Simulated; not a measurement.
# O3TiLa, LDA: a self-consistent calculation at fixed positions

Program: an electronic-structure code (development build), plane waves with its own PAW datasets. The cell is a slab in vacuum. It was generated, and needn't be a real material.

## Input

Lengths are in Å, energies in eV and positions fractional. Keys for the starting density, mixing and convergence are left out.

```yaml
crystal:
  lattice:
    - [3.835751, 0.0, 0.0]
    - [0.01068, 3.934591, 0.0]
    - [0.0, 0.0, 19.01491476]
  atoms:
    - { symbol: O, position: [0.535462, 0.028796, 0.55298248] }
    - { symbol: O, position: [0.505138, 0.49046, 0.44880531] }
    - { symbol: O, position: [0.020157, 0.46987, 0.55145131] }
    - { symbol: Ti, position: [0.506419, 0.462123, 0.55149393] }
    - { symbol: La, position: [0.011485, 0.982084, 0.44701752] }
kpoints:
  mp_grid: { grid: [5, 5, 1], shift: [0.0, 0.5, 0.0] }
magnetization:
  spin_polarized: false
scf:
  occupations: { method: cold, width: 0.0148 }
  lower_state_search: "off"
hamiltonian:
  pseudopotentials: { kind: paw }
  xc: lda
efield:
  axis: 3
  dipole_correction: true
basis:
  ecutwfc: 420
```

## Result

- Free energy: -10197.7212 eV per cell, -2039.5442 eV per atom (its zero depends on the PAW datasets)
- Energy extrapolated to zero smearing: -10197.7210 eV per cell
- Valence electrons: 41
- k-points at the start of the run: 13
- Spin: not polarised

Electrons near each atom are the smooth valence density's integral over a sphere (radii in Å: O 0.95, Ti 1.40, La 1.40). The spheres may overlap, only waves up to 11 Å⁻¹ are summed, and the values aren't ionic charges.

| Atom | Electrons |
|---|---|
| O 1 | 5.72 |
| O 2 | 5.58 |
| O 3 | 5.69 |
| Ti 4 | 12.33 |
| La 5 | 8.11 |

Long-wave Fourier components of the smooth valence density, as its integral over the cell times exp(-iG·r), in electrons:

| h k l | d, Å | Re | Im |
|---|---|---|---|
| 0 0 1 | 19.015 | -38.2 | 2.24 |
| 0 0 2 | 9.508 | 30.6 | -4.47 |
| 0 0 3 | 6.338 | -20.1 | 6.39 |
| 0 0 4 | 4.754 | 8.68 | -7.59 |
| 0 1 0 | 3.935 | -7.72 | -3.62 |
| 0 1 1 | 3.853 | 8.72 | 0.75 |
| 0 1 -1 | 3.853 | 6.00 | 6.05 |
| 1 0 0 | 3.836 | -7.81 | 0.57 |
| 0 0 5 | 3.803 | 1.75 | 7.86 |
| 1 0 1 | 3.760 | 7.07 | -3.24 |
| 1 0 -1 | 3.760 | 7.74 | 2.17 |
| 0 1 2 | 3.636 | -8.78 | 1.99 |
| 0 1 -2 | 3.636 | -3.80 | -7.59 |
| 1 0 2 | 3.557 | -5.63 | 5.33 |

This state isn't known to be the ground state.
